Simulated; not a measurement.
# Yb2BiAu2, PBE: a self-consistent calculation at fixed positions

Program: an electronic-structure code (development build), plane waves with its own PAW datasets. The cell is a crystal's, with a point defect. It was generated, and needn't be a real material.

## Input

Lengths are in Å, energies in eV and positions fractional. Keys for the starting density, mixing and convergence are left out.

```yaml
crystal:
  lattice:
    - [-3.440264, -0.002018, 3.461113]
    - [3.426054, -0.01599, 3.446904]
    - [-0.013972, 6.867989, -0.018008]
  atoms:
    - { symbol: Yb, position: [0.99231, 0.485895, 0.260868] }
    - { symbol: Yb, position: [0.506096, 0.966222, 0.734629] }
    - { symbol: Bi, position: [0.51084, 0.495501, 0.00528] }
    - { symbol: Au, position: [0.977766, 0.009138, 0.007038] }
    - { symbol: Au, position: [0.496638, 0.486916, 0.490091] }
kpoints:
  mp_grid: { grid: [4, 4, 3], shift: [0.0, 0.5, 0.0] }
magnetization:
  spin_polarized: false
scf:
  occupations: { method: fermi_dirac }
  lower_state_search: "off"
hamiltonian:
  pseudopotentials: { kind: paw }
  xc: pbe
basis:
  ecutwfc: 420
```

## Result

- Free energy: -66286.4905 eV per cell, -13257.2981 eV per atom (its zero depends on the PAW datasets)
- Energy extrapolated to zero smearing: -66286.3507 eV per cell
- Valence electrons: 101
- k-points at the start of the run: 24
- Spin: not polarised

Electrons near each atom are the smooth valence density's integral over a sphere (radii in Å: Yb 1.40, Bi 1.40, Au 1.40). The spheres may overlap, only waves up to 11 Å⁻¹ are summed, and the values aren't ionic charges.

| Atom | Electrons |
|---|---|
| Yb 1 | 22.08 |
| Yb 2 | 22.03 |
| Bi 3 | 12.94 |
| Au 4 | 17.79 |
| Au 5 | 17.86 |

Long-wave Fourier components of the smooth valence density, as its integral over the cell times exp(-iG·r), in electrons:

| h k l | d, Å | Re | Im |
|---|---|---|---|
| 0 0 1 | 6.868 | 9.58 | -2.33 |
| 1 0 0 | 4.880 | -11.8 | 4.39 |
| 0 1 0 | 4.860 | -11.9 | -0.05 |
| 1 0 -1 | 3.979 | 18.6 | 39.7 |
| 0 1 -1 | 3.979 | 23.6 | -37.7 |
| 1 0 1 | 3.977 | 19.2 | -34.0 |
| 0 1 1 | 3.955 | 12.2 | 37.3 |
| 1 1 0 | 3.454 | 0.14 | -3.46 |
| 0 0 2 | 3.434 | 0.04 | -1.13 |
| 1 -1 0 | 3.433 | 0.01 | 6.02 |
| 1 1 -1 | 3.092 | 10.1 | 1.27 |
| 1 1 1 | 3.079 | 11.5 | -1.54 |
| 1 -1 1 | 3.076 | 7.08 | 0.88 |
| 1 -1 -1 | 3.066 | 13.9 | 2.83 |

This state isn't known to be the ground state.
